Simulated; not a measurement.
# Bi2Cd2I2Se4, r2SCAN: a self-consistent calculation at fixed positions

Program: an electronic-structure code (development build), plane waves with its own PAW datasets. The cell is strained, with displaced atoms. It was generated, and needn't be a real material.

## Input

Lengths are in Å, energies in eV and positions fractional. Keys for the starting density, mixing and convergence are left out.

```yaml
crystal:
  lattice:
    - [-0.033591, 4.176445, 0.015416]
    - [6.904641, -2.142949, 0.00575]
    - [0.137803, -0.038735, -10.204469]
  atoms:
    - { symbol: Bi, position: [0.311677, 0.533422, 0.318928] }
    - { symbol: Bi, position: [0.595184, 0.389679, 0.672936] }
    - { symbol: Cd, position: [0.992636, 0.994553, 0.514967] }
    - { symbol: Cd, position: [0.987049, 0.019095, 0.013581] }
    - { symbol: I, position: [0.406287, 0.744844, 0.936967] }
    - { symbol: I, position: [0.612443, 0.263707, 0.058135] }
    - { symbol: Se, position: [0.825752, 0.849411, 0.262077] }
    - { symbol: Se, position: [0.096958, 0.167505, 0.72788] }
    - { symbol: Se, position: [0.322958, 0.71104, 0.562512] }
    - { symbol: Se, position: [0.647787, 0.300461, 0.444523] }
kpoints:
  mp_grid: { grid: [5, 3, 2], shift: [0.5, 0.5, 0.0] }
magnetization:
  spin_polarized: false
scf:
  occupations: { method: methfessel_paxton, width: 0.0168 }
  lower_state_search: "off"
hamiltonian:
  pseudopotentials: { kind: paw }
  xc: r2scan
basis:
  ecutwfc: 500
```

## Result

- Free energy: -78330.0280 eV per cell, -7833.0028 eV per atom (its zero depends on the PAW datasets)
- Energy extrapolated to zero smearing: -78330.0280 eV per cell
- Valence electrons: 168
- k-points at the start of the run: 16
- Spin: not polarised

Electrons near each atom are the smooth valence density's integral over a sphere (radii in Å: Bi 1.40, Cd 1.40, I 1.40, Se 1.40). The spheres may overlap, only waves up to 11 Å⁻¹ are summed, and the values aren't ionic charges.

| Atom | Electrons |
|---|---|
| Bi 1 | 12.67 |
| Bi 2 | 13.02 |
| Cd 3 | 18.65 |
| Cd 4 | 18.72 |
| I 5 | 15.14 |
| I 6 | 15.17 |
| Se 7 | 15.00 |
| Se 8 | 15.39 |
| Se 9 | 14.98 |
| Se 10 | 15.21 |

Long-wave Fourier components of the smooth valence density, as its integral over the cell times exp(-iG·r), in electrons:

| h k l | d, Å | Re | Im |
|---|---|---|---|
| 0 0 1 | 10.204 | -14.4 | 0.84 |
| 0 1 0 | 6.887 | 19.8 | -7.36 |
| 0 1 1 | 5.739 | 25.4 | 2.20 |
| 0 1 -1 | 5.678 | 1.30 | -1.16 |
| 0 0 2 | 5.102 | 33.1 | -8.77 |
| 0 1 2 | 4.122 | 9.39 | -6.90 |
| 0 1 -2 | 4.077 | 34.4 | 7.57 |
| 1 -1 0 | 4.014 | 28.8 | 9.09 |
| 1 0 0 | 3.979 | 2.39 | 2.37 |
| 1 -1 -1 | 3.749 | -1.32 | 5.97 |
| 1 -1 1 | 3.722 | -2.10 | 3.45 |
| 1 0 -1 | 3.712 | -20.5 | 3.22 |
| 1 0 1 | 3.702 | 15.7 | 4.61 |
| 0 2 0 | 3.443 | -13.7 | 6.39 |

This state isn't known to be the ground state.
